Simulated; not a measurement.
# EuCuGa3, PBE: a self-consistent calculation at fixed positions

Program: an electronic-structure code (development build), plane waves with its own PAW datasets. The cell is strained, with displaced atoms. It was generated, and needn't be a real material.

## Input

Lengths are in Å, energies in eV and positions fractional. Keys for the starting density, mixing and convergence are left out.

```yaml
crystal:
  lattice:
    - [-0.012907, 4.35266, 0.019004]
    - [4.177636, -0.012907, 0.010235]
    - [2.06952, 2.146027, -5.326076]
  atoms:
    - { symbol: Eu, position: [0.146487, 0.140267, 0.720476] }
    - { symbol: Cu, position: [0.520062, 0.527461, 0.961591] }
    - { symbol: Ga, position: [0.893537, 0.409761, 0.215272] }
    - { symbol: Ga, position: [0.392004, 0.874237, 0.23011] }
    - { symbol: Ga, position: [0.733151, 0.744999, 0.50157] }
kpoints:
  mp_grid: { grid: [5, 5, 4], shift: [0.0, 0.0, 0.5] }
magnetization:
  spin_polarized: false
scf:
  occupations: { method: fermi_dirac }
  lower_state_search: "off"
hamiltonian:
  pseudopotentials: { kind: paw }
  xc: pbe
basis:
  ecutwfc: 420
```

## Result

- Free energy: -26736.3185 eV per cell, -5347.2637 eV per atom (its zero depends on the PAW datasets)
- Energy extrapolated to zero smearing: -26735.8716 eV per cell
- Valence electrons: 75
- k-points at the start of the run: 50
- Spin: not polarised

Electrons near each atom are the smooth valence density's integral over a sphere (radii in Å: Eu 1.40, Cu 1.40, Ga 1.40). The spheres may overlap, only waves up to 11 Å⁻¹ are summed, and the values aren't ionic charges.

| Atom | Electrons |
|---|---|
| Eu 1 | 14.70 |
| Cu 2 | 18.67 |
| Ga 3 | 12.10 |
| Ga 4 | 12.10 |
| Ga 5 | 12.26 |

Long-wave Fourier components of the smooth valence density, as its integral over the cell times exp(-iG·r), in electrons:

| h k l | d, Å | Re | Im |
|---|---|---|---|
| 0 0 1 | 5.340 | 6.80 | -4.60 |
| 1 0 0 | 4.043 | -9.96 | 2.84 |
| 1 0 1 | 4.018 | -6.57 | -2.76 |
| 0 1 0 | 3.897 | -10.2 | 5.83 |
| 0 1 1 | 3.884 | -7.48 | -1.44 |
| 1 -1 0 | 3.023 | 15.1 | 1.07 |
| 1 1 1 | 3.005 | 15.0 | 0.74 |
| 1 0 -1 | 2.768 | -19.2 | -7.15 |
| 1 0 2 | 2.744 | -20.0 | 7.54 |
| 0 1 -1 | 2.716 | -22.3 | -8.54 |
| 0 1 2 | 2.703 | -20.6 | 8.43 |
| 0 0 2 | 2.670 | -3.20 | -2.57 |
| 1 -1 -1 | 2.634 | 0.14 | -28.1 |
| 1 1 0 | 2.630 | -0.88 | -29.7 |

This state isn't known to be the ground state.
